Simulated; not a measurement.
# IrV2Se4, r2SCAN: a self-consistent calculation at fixed positions

Program: an electronic-structure code (development build), plane waves with its own PAW datasets. The cell is a known structure type with other elements put in, at an estimated volume. It was generated, and needn't be a real material.

## Input

Lengths are in Å, energies in eV and positions fractional. Keys for the starting density, mixing and convergence are left out.

```yaml
crystal:
  lattice:
    - [0.0, 3.460694, 0.0]
    - [6.514099, -1.730347, 0.0]
    - [2.788381, 0.0, -5.520053]
  atoms:
    - { symbol: Ir, position: [0.0, 0.0, 0.0] }
    - { symbol: V, position: [0.7408, 0.4816, 0.3049] }
    - { symbol: V, position: [0.2592, 0.5184, 0.6951] }
    - { symbol: Se, position: [0.6375, 0.275, 0.027] }
    - { symbol: Se, position: [0.3625, 0.725, 0.973] }
    - { symbol: Se, position: [0.1108, 0.2216, 0.5512] }
    - { symbol: Se, position: [0.8892, 0.7784, 0.4488] }
kpoints:
  mp_grid: { grid: [5, 3, 3], shift: [0.5, 0.5, 0.5] }
magnetization:
  spin_polarized: false
scf:
  occupations: { method: cold, width: 0.2257 }
  lower_state_search: "off"
hamiltonian:
  pseudopotentials: { kind: paw }
  xc: r2scan
basis:
  ecutwfc: 500
```

## Result

- Free energy: -39699.4501 eV per cell, -5671.3500 eV per atom (its zero depends on the PAW datasets)
- Energy extrapolated to zero smearing: -39699.4510 eV per cell
- Valence electrons: 107
- k-points at the start of the run: 23
- Spin: not polarised

Electrons near each atom are the smooth valence density's integral over a sphere (radii in Å: Ir 1.40, V 1.40, Se 1.40). The spheres may overlap, only waves up to 11 Å⁻¹ are summed, and the values aren't ionic charges.

| Atom | Electrons |
|---|---|
| Ir 1 | 16.13 |
| V 2 | 12.35 |
| V 3 | 12.35 |
| Se 4 | 15.26 |
| Se 5 | 15.26 |
| Se 6 | 15.35 |
| Se 7 | 15.35 |

Long-wave Fourier components of the smooth valence density, as its integral over the cell times exp(-iG·r), in electrons:

| h k l | d, Å | Re | Im |
|---|---|---|---|
| 0 1 0 | 5.814 | -7.27 | 0.00 |
| 0 0 1 | 5.520 | 7.73 | 0.00 |
| 0 1 1 | 5.399 | 14.3 | 0.00 |
| 0 1 -1 | 3.324 | 8.11 | 0.00 |
| 1 0 0 | 3.317 | 12.5 | 0.00 |
| 1 -1 0 | 3.317 | 12.5 | 0.00 |
| 0 2 1 | 3.245 | 11.3 | 0.00 |
| 0 1 2 | 3.091 | 3.96 | 0.00 |
| 1 0 1 | 3.020 | 3.40 | 0.00 |
| 1 -1 -1 | 3.020 | 3.40 | 0.00 |
| 0 2 0 | 2.907 | -14.7 | 0.00 |
| 0 0 2 | 2.760 | 33.0 | 0.00 |
| 0 2 2 | 2.700 | -40.1 | 0.00 |
| 1 0 -1 | 2.694 | -39.5 | 0.00 |

This state isn't known to be the ground state.
